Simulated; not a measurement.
# FeMg7S8, PBE: a self-consistent calculation at fixed positions

Program: an electronic-structure code (development build), plane waves with its own PAW datasets. The cell is a crystal's, with a point defect. It was generated, and needn't be a real material.

## Input

Lengths are in Å, energies in eV and positions fractional. Keys for the starting density, mixing and convergence are left out.

```yaml
crystal:
  lattice:
    - [0.0, 5.2553, 5.2553]
    - [5.2553, 0.0, 5.2553]
    - [5.2553, 5.2553, 0.0]
  atoms:
    - { symbol: Fe, position: [0.0, 0.0, 0.0] }
    - { symbol: Mg, position: [0.0, 0.0, 0.5] }
    - { symbol: Mg, position: [0.0, 0.5, 0.0] }
    - { symbol: Mg, position: [0.0, 0.5, 0.5] }
    - { symbol: Mg, position: [0.5, 0.0, 0.0] }
    - { symbol: Mg, position: [0.5, 0.0, 0.5] }
    - { symbol: Mg, position: [0.5, 0.5, 0.0] }
    - { symbol: Mg, position: [0.5, 0.5, 0.5] }
    - { symbol: S, position: [0.25, 0.25, 0.25] }
    - { symbol: S, position: [0.25, 0.25, 0.75] }
    - { symbol: S, position: [0.25, 0.75, 0.25] }
    - { symbol: S, position: [0.25, 0.75, 0.75] }
    - { symbol: S, position: [0.75, 0.25, 0.25] }
    - { symbol: S, position: [0.75, 0.25, 0.75] }
    - { symbol: S, position: [0.75, 0.75, 0.25] }
    - { symbol: S, position: [0.75, 0.75, 0.75] }
kpoints:
  mp_grid: { grid: [3, 3, 3], shift: [0.0, 0.0, 0.0] }
magnetization:
  spin_polarized: true
  initial_magnetization: 4.0
scf:
  occupations: { method: fermi_dirac, width: 0.0377 }
hamiltonian:
  pseudopotentials: { kind: paw }
  xc: pbe
basis:
  ecutwfc: 420
```

## Result

- Free energy: -25183.5155 eV per cell, -1573.9697 eV per atom (its zero depends on the PAW datasets)
- Energy extrapolated to zero smearing: -25183.5084 eV per cell
- Valence electrons: 134
- k-points at the start of the run: 14 (the crystal's symmetry wasn't imposed)
- Spin: collinear
- Total spin moment of the cell: about 4.0 μB

Electrons near each atom are the smooth valence density's integral over a sphere (radii in Å: Fe 1.40, Mg 1.40, S 1.32). The spheres may overlap, only waves up to 11 Å⁻¹ are summed, and the values aren't ionic charges. The spin moments are the program's own, from other spheres that don't overlap.

| Atom | Electrons | Spin moment, μB |
|---|---|---|
| Fe 1 | 15.00 | 3.42 |
| Mg 2 | 8.95 | 0.00 |
| Mg 3 | 8.95 | 0.00 |
| Mg 4 | 8.95 | 0.00 |
| Mg 5 | 8.95 | 0.00 |
| Mg 6 | 8.95 | 0.00 |
| Mg 7 | 8.95 | 0.00 |
| Mg 8 | 8.96 | 0.03 |
| S 9 | 5.45 | 0.00 |
| S 10 | 5.43 | 0.05 |
| S 11 | 5.43 | 0.05 |
| S 12 | 5.43 | 0.05 |
| S 13 | 5.43 | 0.05 |
| S 14 | 5.43 | 0.05 |
| S 15 | 5.43 | 0.05 |
| S 16 | 5.45 | 0.00 |

Long-wave Fourier components of the smooth valence density, as its integral over the cell times exp(-iG·r), in electrons:

| h k l | d, Å | Re | Im |
|---|---|---|---|
| 0 0 1 | 6.068 | 5.58 | 0.00 |
| 0 1 0 | 6.068 | 5.57 | 0.00 |
| 1 0 0 | 6.068 | 5.58 | 0.00 |
| 1 1 1 | 6.068 | 5.58 | 0.00 |
| 0 1 1 | 5.255 | 5.41 | 0.00 |
| 1 0 1 | 5.255 | 5.42 | 0.00 |
| 1 1 0 | 5.255 | 5.41 | 0.00 |
| 0 1 -1 | 3.716 | 4.82 | 0.00 |
| 1 0 -1 | 3.716 | 4.89 | 0.00 |
| 1 1 2 | 3.716 | 4.89 | 0.00 |
| 1 -1 0 | 3.716 | 4.82 | 0.00 |
| 1 2 1 | 3.716 | 4.83 | 0.00 |
| 2 1 1 | 3.716 | 4.89 | 0.00 |
| 0 1 2 | 3.169 | 4.47 | 0.00 |

This state isn't known to be the ground state.
